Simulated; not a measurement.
# F6NaMnCs2, PBE +U: a self-consistent calculation at fixed positions

Program: an electronic-structure code (development build), plane waves with its own PAW datasets. The cell is strained, with displaced atoms. It was generated, and needn't be a real material.

## Input

Lengths are in Å, energies in eV and positions fractional. Keys for the starting density, mixing and convergence are left out.

```yaml
crystal:
  lattice:
    - [0.060322, 4.406805, 4.600235]
    - [4.377227, 0.140091, 4.520466]
    - [4.414443, 4.364252, 0.102875]
  atoms:
    - { symbol: F, position: [0.789181, 0.217027, 0.234925], spin: 0.0 }
    - { symbol: F, position: [0.202433, 0.794718, 0.208305], spin: 0.0 }
    - { symbol: F, position: [0.20215, 0.77604, 0.797447], spin: 0.0 }
    - { symbol: F, position: [0.780694, 0.230984, 0.795696], spin: 0.0 }
    - { symbol: F, position: [0.219081, 0.199437, 0.817449], spin: 0.0 }
    - { symbol: F, position: [0.776525, 0.777071, 0.234113], spin: 0.0 }
    - { symbol: Na, position: [0.492045, 0.518578, 0.508049], spin: 0.0 }
    - { symbol: Mn, position: [0.020301, 0.976227, 0.981464], spin: 4.5 }
    - { symbol: Cs, position: [0.243721, 0.267338, 0.259763], spin: 0.0 }
    - { symbol: Cs, position: [0.742639, 0.760402, 0.752019], spin: 0.0 }
kpoints:
  mp_grid: { grid: [4, 4, 4], shift: [0.0, 0.5, 0.5] }
magnetization:
  spin_polarized: true
scf:
  occupations: { method: methfessel_paxton, width: 0.0302 }
hamiltonian:
  pseudopotentials: { kind: paw }
  xc: pbe
  hubbard:
    projectors: all-electron-ortho-atomic
    sites:
      - { species: Mn, l: d, u_eff: 1.76 }
      - { species: F, l: p, u_eff: 0.0 }
    v: [{ species: [Mn, F], l: [d, p], v: 0.43, r_cut: 2.016 }]
basis:
  ecutwfc: 420
```

## Result

- Free energy: -21585.4894 eV per cell, -2158.5489 eV per atom (its zero depends on the PAW datasets)
- Energy extrapolated to zero smearing: -21585.4894 eV per cell
- Valence electrons: 84
- k-points at the start of the run: 32
- Spin: collinear
- Total spin moment of the cell: about 4.0 μB

Electrons near each atom are the smooth valence density's integral over a sphere (radii in Å: F 0.96, Na 1.40, Mn 1.40, Cs 1.40). The spheres may overlap, only waves up to 11 Å⁻¹ are summed, and the values aren't ionic charges. The spin moments are the program's own, from other spheres that don't overlap.

| Atom | Electrons | Spin moment, μB |
|---|---|---|
| F 1 | 6.68 | 0.00 |
| F 2 | 6.75 | 0.03 |
| F 3 | 6.83 | 0.08 |
| F 4 | 6.73 | 0.02 |
| F 5 | 6.73 | 0.08 |
| F 6 | 6.72 | 0.07 |
| Na 7 | 8.20 | 0.00 |
| Mn 8 | 16.04 | 2.93 |
| Cs 9 | 6.71 | 0.00 |
| Cs 10 | 6.72 | 0.00 |

Long-wave Fourier components of the smooth valence density, as its integral over the cell times exp(-iG·r), in electrons:

| h k l | d, Å | Re | Im |
|---|---|---|---|
| 1 1 1 | 5.191 | 13.1 | 2.10 |
| 1 0 0 | 5.095 | 13.8 | -1.54 |
| 0 0 1 | 5.034 | 13.9 | 0.89 |
| 0 1 0 | 4.974 | 12.6 | 2.73 |
| 1 1 0 | 4.506 | 22.8 | -0.53 |
| 0 1 1 | 4.365 | 22.2 | 1.84 |
| 1 0 1 | 4.312 | 23.4 | -3.46 |
| 2 1 1 | 3.182 | 14.9 | -0.39 |
| 1 2 1 | 3.142 | 12.9 | -0.70 |
| 1 0 -1 | 3.128 | 14.4 | -3.68 |
| 1 1 2 | 3.102 | 14.1 | 0.24 |
| 0 1 -1 | 3.053 | 14.8 | -0.65 |
| 1 -1 0 | 3.034 | 13.8 | -2.97 |
| 2 2 1 | 2.739 | 0.97 | 2.41 |

This state isn't known to be the ground state.
